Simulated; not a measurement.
# Tl2, r2SCAN: a self-consistent calculation at fixed positions

Program: an electronic-structure code (development build), plane waves with its own PAW datasets. The cell matches entry 1540304 of the Crystallography Open Database, at 1.010 times its volume per atom.

## Input

Lengths are in Å, energies in eV and positions fractional. Keys for the starting density, mixing and convergence are left out.

```yaml
crystal:
  lattice:
    - [3.4610885, 0.0, 0.0]
    - [-1.73054425, 2.99738933, 0.0]
    - [0.0, 0.0, 5.53206275]
  atoms:
    - { symbol: Tl, position: [0.3333, 0.6667, 0.25] }
    - { symbol: Tl, position: [0.6666, 0.3333, 0.75] }
kpoints:
  mp_grid: { grid: [6, 6, 3], shift: [0.0, 0.0, 0.0] }
magnetization:
  spin_polarized: false
scf:
  occupations: { method: cold, width: 0.1113 }
  lower_state_search: "off"
hamiltonian:
  pseudopotentials: { kind: paw }
  xc: r2scan
basis:
  ecutwfc: 500
```

## Result

- Free energy: -22917.1103 eV per cell, -11458.5551 eV per atom (its zero depends on the PAW datasets)
- Energy extrapolated to zero smearing: -22917.1078 eV per cell
- Valence electrons: 26
- k-points at the start of the run: 26
- Spin: not polarised

Electrons near each atom are the smooth valence density's integral over a sphere (radii in Å: Tl 1.40). The spheres may overlap, only waves up to 11 Å⁻¹ are summed, and the values aren't ionic charges.

| Atom | Electrons |
|---|---|
| Tl 1 | 11.26 |
| Tl 2 | 11.26 |

Long-wave Fourier components of the smooth valence density, as its integral over the cell times exp(-iG·r), in electrons:

| h k l | d, Å | Re | Im |
|---|---|---|---|
| 1 0 0 | 2.997 | -6.91 | 0.00 |
| 1 -1 0 | 2.997 | -6.91 | 0.00 |
| 0 1 0 | 2.997 | -6.90 | 0.00 |
| 0 0 2 | 2.766 | -12.6 | 0.00 |
| 1 0 1 | 2.635 | -10.3 | 0.00 |
| 1 0 -1 | 2.635 | 10.3 | 0.00 |
| 1 -1 1 | 2.635 | 10.3 | 0.00 |
| 1 -1 -1 | 2.635 | -10.3 | 0.00 |
| 0 1 1 | 2.635 | 10.3 | 0.00 |
| 0 1 -1 | 2.635 | -10.3 | 0.00 |
| 1 0 2 | 2.033 | 3.95 | 0.00 |
| 1 0 -2 | 2.033 | 3.95 | 0.00 |
| 1 -1 2 | 2.033 | 3.95 | 0.00 |
| 1 -1 -2 | 2.033 | 3.95 | 0.00 |

This state isn't known to be the ground state.
